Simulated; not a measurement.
# TmSe2Na, LDA +U with spin-orbit coupling: a self-consistent calculation at fixed positions

Program: an electronic-structure code (development build), plane waves with its own PAW datasets. The cell is a known structure type with other elements put in, at an estimated volume. It was generated, and needn't be a real material.

## Input

Lengths are in Å, energies in eV and positions fractional. Keys for the starting density, mixing and convergence are left out.

```yaml
crystal:
  lattice:
    - [4.011554, 0.0, 0.0]
    - [-2.005777, 1.158033, 6.750083]
    - [-2.005777, -3.474109, 0.0]
  atoms:
    - { symbol: Tm, position: [0.0, 0.0, 0.0] }
    - { symbol: Se, position: [0.51462, 0.77193, 0.25731] }
    - { symbol: Se, position: [0.48538, 0.22807, 0.74269] }
    - { symbol: Na, position: [0.0, 0.5, 0.5] }
kpoints:
  mp_grid: { grid: [6, 3, 5], shift: [0.5, 0.5, 0.5] }
magnetization:
  noncollinear: true
  spin_orbit: true
scf:
  occupations: { method: cold, width: 0.129 }
hamiltonian:
  pseudopotentials: { kind: paw_fr }
  xc: lda
  hubbard:
    projectors: all-electron-ortho-atomic
    sites: [{ species: Tm, l: f, u: 2.78, j: 0.87 }]
basis:
  ecutwfc: 420
```

## Result

- Free energy: -24935.6627 eV per cell, -6233.9157 eV per atom (its zero depends on the PAW datasets)
- Energy extrapolated to zero smearing: -24935.6568 eV per cell
- Valence electrons: 64
- k-points at the start of the run: 45
- Spin: spinor wavefunctions, with every site's spin moment under 0.01 μB

Electrons near each atom are the smooth valence density's integral over a sphere (radii in Å: Tm 1.40, Se 1.40, Na 1.40). The spheres may overlap, only waves up to 11 Å⁻¹ are summed, and the values aren't ionic charges.

| Atom | Electrons |
|---|---|
| Tm 1 | 20.85 |
| Se 2 | 15.11 |
| Se 3 | 15.11 |
| Na 4 | 8.27 |

Eigenvalues of the Hubbard occupation matrices (spin and orbital together):

- Tm 1 4f: 0.20 0.20 0.99 0.99 0.99 0.99 1.00 1.00 1.00 1.00 1.00 1.00 1.00 1.00

Long-wave Fourier components of the smooth valence density, as its integral over the cell times exp(-iG·r), in electrons:

| h k l | d, Å | Re | Im |
|---|---|---|---|
| 0 1 0 | 6.750 | 16.7 | 0.00 |
| 0 0 1 | 3.424 | 8.72 | 0.00 |
| 1 0 -1 | 3.424 | 8.72 | 0.00 |
| 1 -1 0 | 3.424 | 8.72 | 0.00 |
| 0 2 0 | 3.375 | 1.05 | 0.00 |
| 1 -1 -1 | 3.286 | 0.30 | 0.00 |
| 0 1 -1 | 3.286 | 0.31 | 0.00 |
| 1 0 0 | 3.286 | 0.30 | 0.00 |
| 0 1 1 | 2.865 | 42.6 | 0.00 |
| 1 1 -1 | 2.865 | 42.6 | 0.00 |
| 1 -2 0 | 2.865 | 42.6 | 0.00 |
| 1 1 0 | 2.637 | 3.62 | 0.00 |
| 1 -2 -1 | 2.637 | 3.62 | 0.00 |
| 0 2 -1 | 2.637 | 3.62 | 0.00 |

A later search on this cell and these settings reached a lower state, so the state above isn't the ground state. An open f shell has many self-consistent states, and a run often ends in a higher one.
